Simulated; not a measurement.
# S6Tl4Sn2, PBE: a self-consistent calculation at fixed positions

Program: an electronic-structure code (development build), plane waves with its own PAW datasets. The cell is a slab in vacuum. It was generated, and needn't be a real material.

## Input

Lengths are in Å, energies in eV and positions fractional. Keys for the starting density, mixing and convergence are left out.

```yaml
crystal:
  lattice:
    - [11.783564, 0.0, 0.0]
    - [0.609357, 7.158302, 0.0]
    - [0.0, 0.0, 17.7216506]
  atoms:
    - { symbol: S, position: [0.143094, 0.962348, 0.49492612] }
    - { symbol: S, position: [0.808113, 0.005107, 0.4631204] }
    - { symbol: Tl, position: [0.960767, 0.724299, 0.58732156] }
    - { symbol: Tl, position: [0.936541, 0.229273, 0.5824809] }
    - { symbol: Tl, position: [0.631205, 0.75343, 0.54999959] }
    - { symbol: Tl, position: [0.327217, 0.213563, 0.41267844] }
    - { symbol: Sn, position: [0.264855, 0.700695, 0.50959786] }
    - { symbol: Sn, position: [0.690955, 0.27836, 0.44667324] }
    - { symbol: S, position: [0.147125, 0.455979, 0.50398066] }
    - { symbol: S, position: [0.802493, 0.51277, 0.46216837] }
    - { symbol: S, position: [0.424462, 0.71586, 0.42036663] }
    - { symbol: S, position: [0.530294, 0.269443, 0.54467928] }
kpoints:
  mp_grid: { grid: [2, 3, 1], shift: [0.0, 0.5, 0.0] }
magnetization:
  spin_polarized: false
scf:
  occupations: { method: fermi_dirac }
hamiltonian:
  pseudopotentials: { kind: paw }
  xc: pbe
basis:
  ecutwfc: 420
efield:
  axis: 3
  dipole_correction: true
```

## Result

- Free energy: -63237.4486 eV per cell, -5269.7874 eV per atom (its zero depends on the PAW datasets)
- Energy extrapolated to zero smearing: -63237.4008 eV per cell
- Valence electrons: 116
- k-points at the start of the run: 4
- Spin: not polarised

Electrons near each atom are the smooth valence density's integral over a sphere (radii in Å: S 1.32, Tl 1.40, Sn 1.40). The spheres may overlap, only waves up to 11 Å⁻¹ are summed, and the values aren't ionic charges.

| Atom | Electrons |
|---|---|
| S 1 | 5.26 |
| S 2 | 5.24 |
| Tl 3 | 11.11 |
| Tl 4 | 11.11 |
| Tl 5 | 11.12 |
| Tl 6 | 11.10 |
| Sn 7 | 12.36 |
| Sn 8 | 12.37 |
| S 9 | 5.24 |
| S 10 | 5.31 |
| S 11 | 5.10 |
| S 12 | 5.06 |

Long-wave Fourier components of the smooth valence density, as its integral over the cell times exp(-iG·r), in electrons:

| h k l | d, Å | Re | Im |
|---|---|---|---|
| 0 0 1 | 17.722 | -106 | 2.44 |
| 1 0 0 | 11.741 | 3.22 | 5.24 |
| 1 0 1 | 9.788 | -8.63 | 8.65 |
| 1 0 -1 | 9.788 | 4.24 | -17.8 |
| 0 0 2 | 8.861 | 78.1 | -3.90 |
| 0 1 0 | 7.158 | -5.13 | -0.15 |
| 1 0 2 | 7.073 | 9.27 | -18.3 |
| 1 0 -2 | 7.073 | -9.88 | 23.4 |
| 0 1 1 | 6.637 | -4.61 | -1.77 |
| 0 1 -1 | 6.637 | 14.7 | -0.03 |
| 1 1 0 | 6.356 | 10.5 | 1.88 |
| 1 1 1 | 5.983 | -10.7 | -2.79 |
| 1 1 -1 | 5.983 | -11.3 | -0.69 |
| 0 0 3 | 5.907 | -43.8 | 3.91 |

This state isn't known to be the ground state.
